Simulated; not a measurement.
# FeSnAg2S4, PBE +U with spin-orbit coupling: a self-consistent calculation at fixed positions

Program: an electronic-structure code (development build), plane waves with its own PAW datasets. The cell is strained, with displaced atoms. It was generated, and needn't be a real material.

## Input

Lengths are in Å, energies in eV and positions fractional. Keys for the starting density, mixing and convergence are left out.

```yaml
crystal:
  lattice:
    - [0.000105, 5.817444, -0.002717]
    - [5.822477, 0.000105, -0.001354]
    - [2.912584, 2.911368, -5.562065]
  atoms:
    - { symbol: Fe, position: [0.994888, 0.993498, 0.001987], spin: 4, spin_axis: [2.0e-05, 1.0, -0.00047] }
    - { symbol: Sn, position: [0.496022, 0.489227, 0.004414] }
    - { symbol: Ag, position: [0.261424, 0.747155, 0.491132] }
    - { symbol: Ag, position: [0.734214, 0.248118, 0.499657] }
    - { symbol: S, position: [0.375279, 0.37554, 0.737383] }
    - { symbol: S, position: [0.606328, 0.103457, 0.273584] }
    - { symbol: S, position: [0.888197, 0.908529, 0.728114] }
    - { symbol: S, position: [0.126863, 0.629529, 0.261157] }
kpoints:
  mp_grid: { grid: [4, 4, 3], shift: [0.0, 0.5, 0.0] }
magnetization:
  noncollinear: true
  spin_orbit: true
scf:
  occupations: { method: fermi_dirac }
hamiltonian:
  pseudopotentials: { kind: paw_fr }
  xc: pbe
  hubbard:
    projectors: all-electron-ortho-atomic
    sites: [{ species: Fe, l: d, u_eff: 3.94 }]
basis:
  ecutwfc: 420
```

## Result

- Free energy: -29301.1024 eV per cell, -3662.6378 eV per atom (its zero depends on the PAW datasets)
- Energy extrapolated to zero smearing: -29301.0928 eV per cell
- Valence electrons: 92
- k-points at the start of the run: 48
- Spin: spinor wavefunctions
- Total spin moment of the cell: about (0.0, 4.0, 0.0) μB

Electrons near each atom are the smooth valence density's integral over a sphere (radii in Å: Fe 1.40, Sn 1.40, Ag 1.40, S 1.32). The spheres may overlap, only waves up to 11 Å⁻¹ are summed, and the values aren't ionic charges. The spin moments are the program's own, under a smooth weight round each atom that overlaps its neighbours', so an atom can show some of a neighbour's spin and they needn't add up to the total.

| Atom | Electrons | Spin moment (x, y, z), μB |
|---|---|---|
| Fe 1 | 14.97 | 0.00, 3.39, -0.01 |
| Sn 2 | 12.12 | 0.00, 0.01, 0.00 |
| Ag 3 | 18.28 | 0.00, 0.02, 0.00 |
| Ag 4 | 18.23 | 0.00, 0.02, 0.00 |
| S 5 | 5.40 | 0.00, 0.04, 0.00 |
| S 6 | 5.43 | 0.00, 0.03, 0.00 |
| S 7 | 5.33 | 0.00, 0.04, 0.00 |
| S 8 | 5.38 | 0.00, 0.04, 0.00 |

Eigenvalues of the Hubbard occupation matrices (spin and orbital together):

- Fe 1 3d: 0.05 0.07 0.09 0.14 0.97 0.99 0.99 0.99 1.00 1.00

Long-wave Fourier components of the smooth valence density, as its integral over the cell times exp(-iG·r), in electrons:

| h k l | d, Å | Re | Im |
|---|---|---|---|
| 0 0 1 | 5.560 | -9.72 | -1.43 |
| 0 1 1 | 5.159 | 4.45 | 0.21 |
| 0 1 0 | 5.157 | 3.76 | -0.36 |
| 1 0 1 | 5.157 | 4.55 | 0.64 |
| 1 0 0 | 5.153 | -0.17 | -0.58 |
| 1 1 1 | 4.115 | -7.19 | 0.00 |
| 1 -1 0 | 4.115 | -7.17 | 0.00 |
| 1 1 2 | 3.309 | 47.1 | -8.97 |
| 1 -1 1 | 3.308 | 47.0 | 12.0 |
| 1 -1 -1 | 3.307 | 47.7 | -13.1 |
| 1 1 0 | 3.306 | 47.6 | 14.5 |
| 0 1 2 | 3.127 | 1.51 | 0.11 |
| 1 0 2 | 3.127 | 2.39 | 0.19 |
| 0 1 -1 | 3.126 | 1.43 | -0.19 |

This state isn't known to be the ground state.
